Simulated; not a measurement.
# Na2Fe2O6, r2SCAN: a self-consistent calculation at fixed positions

Program: an electronic-structure code (development build), plane waves with its own PAW datasets. The cell is a known structure type with other elements put in, at an estimated volume. It was generated, and needn't be a real material.

## Input

Lengths are in Å, energies in eV and positions fractional. Keys for the starting density, mixing and convergence are left out.

```yaml
crystal:
  lattice:
    - [3.74244618, 0.0, 3.74244618]
    - [0.0, 3.74244618, 0.0]
    - [3.74244618, 0.0, -3.74244618]
  atoms:
    - { symbol: Na, position: [0.0, 0.0, 0.0] }
    - { symbol: Na, position: [0.5, 0.0, 0.5] }
    - { symbol: Fe, position: [0.0, 0.5, 0.5] }
    - { symbol: Fe, position: [0.5, 0.5, 0.0] }
    - { symbol: O, position: [0.25, 0.5, 0.25] }
    - { symbol: O, position: [0.75, 0.5, 0.75] }
    - { symbol: O, position: [0.25, 0.5, 0.75] }
    - { symbol: O, position: [0.75, 0.5, 0.25] }
    - { symbol: O, position: [0.0, 0.0, 0.5] }
    - { symbol: O, position: [0.5, 0.0, 0.0] }
kpoints:
  mp_grid: { grid: [4, 5, 4], shift: [0.0, 0.0, 0.0] }
magnetization:
  spin_polarized: true
scf:
  occupations: { method: tetrahedron }
hamiltonian:
  pseudopotentials: { kind: paw }
  xc: r2scan
basis:
  ecutwfc: 500
```

## Result

- Free energy: -15358.2622 eV per cell, -1535.8262 eV per atom (its zero depends on the PAW datasets)
- Valence electrons: 86
- k-points at the start of the run: 18
- Spin: collinear
- Total spin moment of the cell: about 8.3 μB

Electrons near each atom are the smooth valence density's integral over a sphere (radii in Å: Na 1.40, Fe 1.40, O 0.95). The spheres may overlap, only waves up to 11 Å⁻¹ are summed, and the values aren't ionic charges. The spin moments are the program's own, from other spheres that don't overlap.

| Atom | Electrons | Spin moment, μB |
|---|---|---|
| Na 1 | 8.29 | 0.00 |
| Na 2 | 8.29 | 0.00 |
| Fe 3 | 17.03 | 2.79 |
| Fe 4 | 17.03 | 2.79 |
| O 5 | 5.64 | 0.36 |
| O 6 | 5.64 | 0.36 |
| O 7 | 5.64 | 0.36 |
| O 8 | 5.64 | 0.36 |
| O 9 | 5.64 | 0.34 |
| O 10 | 5.64 | 0.34 |

Long-wave Fourier components of the smooth valence density, as its integral over the cell times exp(-iG·r), in electrons:

| h k l | d, Å | Re | Im |
|---|---|---|---|
| 0 1 0 | 3.742 | -20.2 | 0.00 |
| 1 0 1 | 3.742 | -20.2 | 0.00 |
| 1 0 -1 | 3.742 | -20.2 | 0.00 |
| 0 0 2 | 2.646 | 25.1 | 0.00 |
| 1 1 1 | 2.646 | 25.0 | 0.00 |
| 1 1 -1 | 2.646 | 25.0 | 0.00 |
| 1 -1 1 | 2.646 | 25.0 | 0.00 |
| 1 -1 -1 | 2.646 | 25.0 | 0.00 |
| 2 0 0 | 2.646 | 25.1 | 0.00 |
| 0 1 2 | 2.161 | 13.3 | 0.00 |
| 0 1 -2 | 2.161 | 13.3 | 0.00 |
| 2 1 0 | 2.161 | 13.3 | 0.00 |
| 2 -1 0 | 2.161 | 13.3 | 0.00 |
| 0 2 0 | 1.871 | 42.0 | 0.00 |

This state isn't known to be the ground state.
